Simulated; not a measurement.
# Ho2Cu4Si4, PBE +U: a self-consistent calculation at fixed positions

Program: an electronic-structure code (development build), plane waves with its own PAW datasets. The cell is a known structure type with other elements put in, at an estimated volume. It was generated, and needn't be a real material.

## Input

Lengths are in Å, energies in eV and positions fractional. Keys for the starting density, mixing and convergence are left out.

```yaml
crystal:
  lattice:
    - [0.0, 8.02097054, 0.0]
    - [4.01048527, 0.0, 0.0]
    - [2.00524263, 2.00524263, -4.93943936]
  atoms:
    - { symbol: Ho, position: [0.0, 0.0, 0.0], spin: 4.0 }
    - { symbol: Ho, position: [0.5, 0.0, 0.0], spin: -4.0 }
    - { symbol: Cu, position: [0.375, 0.25, 0.5], spin: 1.0 }
    - { symbol: Cu, position: [0.875, 0.25, 0.5], spin: -1.0 }
    - { symbol: Cu, position: [0.125, 0.75, 0.5], spin: 1.0 }
    - { symbol: Cu, position: [0.625, 0.75, 0.5], spin: -1.0 }
    - { symbol: Si, position: [0.1885, 0.377, 0.246] }
    - { symbol: Si, position: [0.6885, 0.377, 0.246] }
    - { symbol: Si, position: [0.3115, 0.623, 0.754] }
    - { symbol: Si, position: [0.8115, 0.623, 0.754] }
kpoints:
  mp_grid: { grid: [3, 5, 4], shift: [0.5, 0.5, 0.5] }
magnetization:
  spin_polarized: true
scf:
  occupations: { method: fermi_dirac }
hamiltonian:
  pseudopotentials: { kind: paw }
  xc: pbe
  hubbard:
    projectors: atomic
    sites:
      - { species: Cu, l: d, u_eff: 4.13 }
      - { species: Ho, l: f, u_eff: 4.83 }
basis:
  ecutwfc: 420
```

## Result

- Free energy: -51685.6938 eV per cell, -5168.5694 eV per atom (its zero depends on the PAW datasets)
- Energy extrapolated to zero smearing: -51685.6409 eV per cell
- Valence electrons: 134
- k-points at the start of the run: 30
- Spin: collinear
- Total spin moment of the cell: about 0.0 μB

Electrons near each atom are the smooth valence density's integral over a sphere (radii in Å: Ho 1.40, Cu 1.40, Si 1.40). The spheres may overlap, only waves up to 11 Å⁻¹ are summed, and the values aren't ionic charges. The spin moments are the program's own, from other spheres that don't overlap.

| Atom | Electrons | Spin moment, μB |
|---|---|---|
| Ho 1 | 18.75 | 4.02 |
| Ho 2 | 18.75 | -4.02 |
| Cu 3 | 18.83 | 0.00 |
| Cu 4 | 18.83 | 0.00 |
| Cu 5 | 18.83 | 0.00 |
| Cu 6 | 18.83 | 0.00 |
| Si 7 | 3.58 | 0.00 |
| Si 8 | 3.58 | 0.00 |
| Si 9 | 3.58 | 0.00 |
| Si 10 | 3.58 | 0.00 |

Long-wave Fourier components of the smooth valence density, as its integral over the cell times exp(-iG·r), in electrons:

| h k l | d, Å | Re | Im |
|---|---|---|---|
| 0 0 1 | 4.939 | -33.4 | 0.00 |
| 2 0 0 | 3.716 | 25.4 | 0.00 |
| 0 1 0 | 3.716 | 25.4 | 0.00 |
| 0 1 1 | 3.716 | 25.4 | 0.00 |
| 2 0 1 | 3.716 | 25.4 | 0.00 |
| 2 1 1 | 2.836 | -27.7 | 0.00 |
| 2 -1 0 | 2.836 | -27.7 | 0.00 |
| 2 0 -1 | 2.545 | 25.1 | 0.00 |
| 0 1 2 | 2.545 | 25.1 | 0.00 |
| 0 1 -1 | 2.545 | 25.1 | 0.00 |
| 2 0 2 | 2.545 | 25.1 | 0.00 |
| 0 0 2 | 2.470 | 73.4 | 0.00 |
| 2 1 0 | 2.459 | 75.3 | 0.00 |
| 2 -1 -1 | 2.459 | 75.4 | 0.00 |

This state isn't known to be the ground state. An open f shell has many self-consistent states, and a run often ends in a higher one.
